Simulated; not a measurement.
# K2F6RuNa, PBE +U: a self-consistent calculation at fixed positions

Program: an electronic-structure code (development build), plane waves with its own PAW datasets. The cell is a known structure type with other elements put in, at an estimated volume. It was generated, and needn't be a real material.

## Input

Lengths are in Å, energies in eV and positions fractional. Keys for the starting density, mixing and convergence are left out.

```yaml
crystal:
  lattice:
    - [0.0, 4.130898, 4.130898]
    - [4.130898, 0.0, 4.130898]
    - [4.130898, 4.130898, 0.0]
  atoms:
    - { symbol: K, position: [0.25, 0.25, 0.25] }
    - { symbol: K, position: [0.75, 0.75, 0.75] }
    - { symbol: F, position: [0.762, 0.238, 0.238] }
    - { symbol: F, position: [0.238, 0.762, 0.238] }
    - { symbol: F, position: [0.238, 0.762, 0.762] }
    - { symbol: F, position: [0.762, 0.238, 0.762] }
    - { symbol: F, position: [0.238, 0.238, 0.762] }
    - { symbol: F, position: [0.762, 0.762, 0.238] }
    - { symbol: Ru, position: [0.0, 0.0, 0.0], spin: 2.0 }
    - { symbol: Na, position: [0.5, 0.5, 0.5] }
kpoints:
  mp_grid: { grid: [4, 4, 4], shift: [0.0, 0.0, 0.0] }
magnetization:
  spin_polarized: true
scf:
  occupations: { method: fermi_dirac }
hamiltonian:
  pseudopotentials: { kind: paw }
  xc: pbe
  hubbard:
    sites: [{ species: Ru, l: d, u_eff: 2.18 }]
    projectors: all-electron-ortho-atomic
basis:
  ecutwfc: 420
```

## Result

- Free energy: -15296.5415 eV per cell, -1529.6542 eV per atom (its zero depends on the PAW datasets)
- Energy extrapolated to zero smearing: -15296.5412 eV per cell
- Valence electrons: 85
- k-points at the start of the run: 36 (the crystal's symmetry wasn't imposed)
- Spin: collinear
- Total spin moment of the cell: about 1.0 μB

Electrons near each atom are the smooth valence density's integral over a sphere (radii in Å: K 1.40, F 0.96, Ru 1.40, Na 1.40). The spheres may overlap, only waves up to 11 Å⁻¹ are summed, and the values aren't ionic charges. The spin moments are the program's own, from other spheres that don't overlap.

| Atom | Electrons | Spin moment, μB |
|---|---|---|
| K 1 | 7.83 | 0.00 |
| K 2 | 7.83 | 0.00 |
| F 3 | 6.74 | 0.02 |
| F 4 | 6.74 | 0.02 |
| F 5 | 6.74 | 0.02 |
| F 6 | 6.74 | 0.02 |
| F 7 | 6.74 | 0.02 |
| F 8 | 6.74 | 0.02 |
| Ru 9 | 15.67 | 0.62 |
| Na 10 | 8.71 | 0.00 |

Eigenvalues of the Hubbard occupation matrices (spin up; spin down):

- Ru 9 4d: 0.30 0.30 0.99 0.99 0.99; 0.17 0.29 0.29 0.99 0.99

Long-wave Fourier components of the smooth valence density, as its integral over the cell times exp(-iG·r), in electrons:

| h k l | d, Å | Re | Im |
|---|---|---|---|
| 0 0 1 | 4.770 | 7.84 | 0.00 |
| 0 1 0 | 4.770 | 7.80 | 0.00 |
| 1 0 0 | 4.770 | 7.80 | 0.00 |
| 1 1 1 | 4.770 | 7.80 | 0.00 |
| 0 1 1 | 4.131 | 19.2 | 0.00 |
| 1 0 1 | 4.131 | 19.2 | 0.00 |
| 1 1 0 | 4.131 | 19.2 | 0.00 |
| 0 1 -1 | 2.921 | 15.2 | 0.00 |
| 1 0 -1 | 2.921 | 15.2 | 0.00 |
| 1 1 2 | 2.921 | 15.2 | 0.00 |
| 1 -1 0 | 2.921 | 15.1 | 0.00 |
| 1 2 1 | 2.921 | 15.1 | 0.00 |
| 2 1 1 | 2.921 | 15.1 | 0.00 |
| 0 1 2 | 2.491 | 1.14 | 0.00 |

This state isn't known to be the ground state.
